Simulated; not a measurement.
# Bi4O10Si2, r2SCAN: a self-consistent calculation at fixed positions

Program: an electronic-structure code (development build), plane waves with its own PAW datasets. The cell is a known structure type with other elements put in, at an estimated volume. It was generated, and needn't be a real material.

## Input

Lengths are in Å, energies in eV and positions fractional. Keys for the starting density, mixing and convergence are left out.

```yaml
crystal:
  lattice:
    - [0.0, 5.419488, 0.0]
    - [7.728666, -2.709744, 0.0]
    - [0.0, 0.0, -5.304054]
  atoms:
    - { symbol: Bi, position: [0.38585, 0.33554, 0.75] }
    - { symbol: Bi, position: [0.61415, 0.66446, 0.25] }
    - { symbol: Bi, position: [0.05031, 0.66446, 0.75] }
    - { symbol: Bi, position: [0.94969, 0.33554, 0.25] }
    - { symbol: O, position: [0.579, 0.0, 0.471] }
    - { symbol: O, position: [0.421, 0.0, 0.971] }
    - { symbol: O, position: [0.2638, 0.1916, 0.334] }
    - { symbol: O, position: [0.7362, 0.8084, 0.834] }
    - { symbol: O, position: [0.0722, 0.8084, 0.334] }
    - { symbol: O, position: [0.9278, 0.1916, 0.834] }
    - { symbol: Si, position: [0.6862, 0.0, 0.7874] }
    - { symbol: Si, position: [0.3138, 0.0, 0.2874] }
    - { symbol: O, position: [0.735, 0.506, 0.525] }
    - { symbol: O, position: [0.265, 0.494, 0.025] }
    - { symbol: O, position: [0.229, 0.494, 0.525] }
    - { symbol: O, position: [0.771, 0.506, 0.025] }
kpoints:
  mp_grid: { grid: [4, 3, 4], shift: [0.5, 0.0, 0.5] }
magnetization:
  spin_polarized: false
scf:
  occupations: { method: fermi_dirac }
  lower_state_search: "off"
hamiltonian:
  pseudopotentials: { kind: paw }
  xc: r2scan
basis:
  ecutwfc: 500
```

## Result

- Free energy: -56612.7067 eV per cell, -3538.2942 eV per atom (its zero depends on the PAW datasets)
- Energy extrapolated to zero smearing: -56612.7067 eV per cell
- Valence electrons: 128
- k-points at the start of the run: 12
- Spin: not polarised

Electrons near each atom are the smooth valence density's integral over a sphere (radii in Å: Bi 1.40, O 0.95, Si 1.40). The spheres may overlap, only waves up to 11 Å⁻¹ are summed, and the values aren't ionic charges.

| Atom | Electrons |
|---|---|
| Bi 1 | 12.73 |
| Bi 2 | 12.73 |
| Bi 3 | 12.73 |
| Bi 4 | 12.73 |
| O 5 | 5.84 |
| O 6 | 5.84 |
| O 7 | 5.77 |
| O 8 | 5.77 |
| O 9 | 5.77 |
| O 10 | 5.77 |
| Si 11 | 5.66 |
| Si 12 | 5.66 |
| O 13 | 5.77 |
| O 14 | 5.77 |
| O 15 | 5.77 |
| O 16 | 5.77 |

Long-wave Fourier components of the smooth valence density, as its integral over the cell times exp(-iG·r), in electrons:

| h k l | d, Å | Re | Im |
|---|---|---|---|
| 0 1 0 | 7.729 | -24.1 | 0.00 |
| 1 0 0 | 5.114 | 2.42 | 0.00 |
| 1 -1 0 | 5.114 | 2.42 | 0.00 |
| 0 2 0 | 3.864 | -0.32 | 0.00 |
| 1 1 0 | 3.734 | -20.8 | 0.00 |
| 1 -2 0 | 3.734 | -20.8 | 0.00 |
| 1 0 1 | 3.682 | 4.06 | 3.10 |
| 1 0 -1 | 3.682 | -4.06 | 3.10 |
| 1 -1 1 | 3.682 | 4.06 | 3.10 |
| 1 -1 -1 | 3.682 | -4.06 | 3.10 |
| 1 1 1 | 3.053 | -28.9 | -5.53 |
| 1 1 -1 | 3.053 | 28.9 | -5.53 |
| 1 -2 1 | 3.053 | -28.9 | -5.53 |
| 1 -2 -1 | 3.053 | 28.9 | -5.53 |

This state isn't known to be the ground state.
